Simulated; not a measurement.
# F6CrRb2K, PBE +U: a self-consistent calculation at fixed positions

Program: an electronic-structure code (development build), plane waves with its own PAW datasets. The cell is a crystal's, with a point defect. It was generated, and needn't be a real material.

## Input

Lengths are in Å, energies in eV and positions fractional. Keys for the starting density, mixing and convergence are left out.

```yaml
crystal:
  lattice:
    - [-0.026482, 4.421381, 4.351298]
    - [4.268762, -0.018031, 4.342846]
    - [4.31969, 4.463858, -0.068959]
  atoms:
    - { symbol: F, position: [0.796791, 0.193081, 0.201747] }
    - { symbol: F, position: [0.221275, 0.793093, 0.235279] }
    - { symbol: F, position: [0.22994, 0.777528, 0.763161] }
    - { symbol: F, position: [0.76379, 0.218066, 0.797775] }
    - { symbol: Cr, position: [0.195015, 0.193719, 0.795311] }
    - { symbol: F, position: [0.797348, 0.773898, 0.207788] }
    - { symbol: Rb, position: [0.262688, 0.251422, 0.244256] }
    - { symbol: Rb, position: [0.729604, 0.739039, 0.780433] }
    - { symbol: K, position: [0.488508, 0.508109, 0.508134] }
    - { symbol: F, position: [0.009041, 0.014483, 0.968398] }
kpoints:
  mp_grid: { grid: [4, 4, 4], shift: [0.5, 0.0, 0.5] }
magnetization:
  spin_polarized: true
scf:
  occupations: { method: fermi_dirac, width: 0.0239 }
hamiltonian:
  pseudopotentials: { kind: paw }
  xc: pbe
  hubbard:
    projectors: all-electron-ortho-atomic
    sites: [{ species: Cr, l: d, u_eff: 6.89 }]
total_charge: 1
basis:
  ecutwfc: 420
```

## Result

- Free energy: -16297.2599 eV per cell, -1629.7260 eV per atom (its zero depends on the PAW datasets)
- Energy extrapolated to zero smearing: -16297.2554 eV per cell
- Valence electrons: 82
- k-points at the start of the run: 32
- Spin: collinear
- Total spin moment of the cell: about 2.0 μB

Electrons near each atom are the smooth valence density's integral over a sphere (radii in Å: F 0.96, Cr 1.40, Rb 1.40, K 1.40). The spheres may overlap, only waves up to 11 Å⁻¹ are summed, and the values aren't ionic charges. The spin moments are the program's own, from other spheres that don't overlap.

| Atom | Electrons | Spin moment, μB |
|---|---|---|
| F 1 | 6.56 | -0.36 |
| F 2 | 6.59 | -0.22 |
| F 3 | 6.61 | -0.25 |
| F 4 | 6.57 | -0.32 |
| Cr 5 | 13.86 | 2.58 |
| F 6 | 6.57 | -0.28 |
| Rb 7 | 7.43 | 0.01 |
| Rb 8 | 7.43 | 0.01 |
| K 9 | 7.98 | -0.02 |
| F 10 | 6.73 | -0.60 |

Eigenvalues of the Hubbard occupation matrices (spin up; spin down):

- Cr 5 3d: 0.36 0.97 0.97 0.99 0.99; 0.01 0.02 0.05 0.05 0.14

Long-wave Fourier components of the smooth valence density, as its integral over the cell times exp(-iG·r), in electrons:

| h k l | d, Å | Re | Im |
|---|---|---|---|
| 0 0 1 | 5.119 | 10.7 | 6.17 |
| 1 0 0 | 5.054 | 8.28 | -5.66 |
| 0 1 0 | 5.039 | 10.2 | -4.17 |
| 1 1 1 | 5.013 | 9.93 | -3.25 |
| 1 0 1 | 4.451 | 18.7 | 3.10 |
| 1 1 0 | 4.381 | 12.0 | -5.61 |
| 0 1 1 | 4.307 | 19.4 | -1.96 |
| 0 1 -1 | 3.144 | 7.17 | -4.98 |
| 1 1 2 | 3.104 | 13.7 | 1.53 |
| 2 1 1 | 3.101 | 7.51 | -2.98 |
| 1 0 -1 | 3.099 | 7.26 | 1.11 |
| 1 -1 0 | 3.087 | 14.0 | 0.68 |
| 1 2 1 | 3.044 | 8.26 | -8.73 |
| 1 0 2 | 2.691 | -0.93 | 6.62 |

This state isn't known to be the ground state.
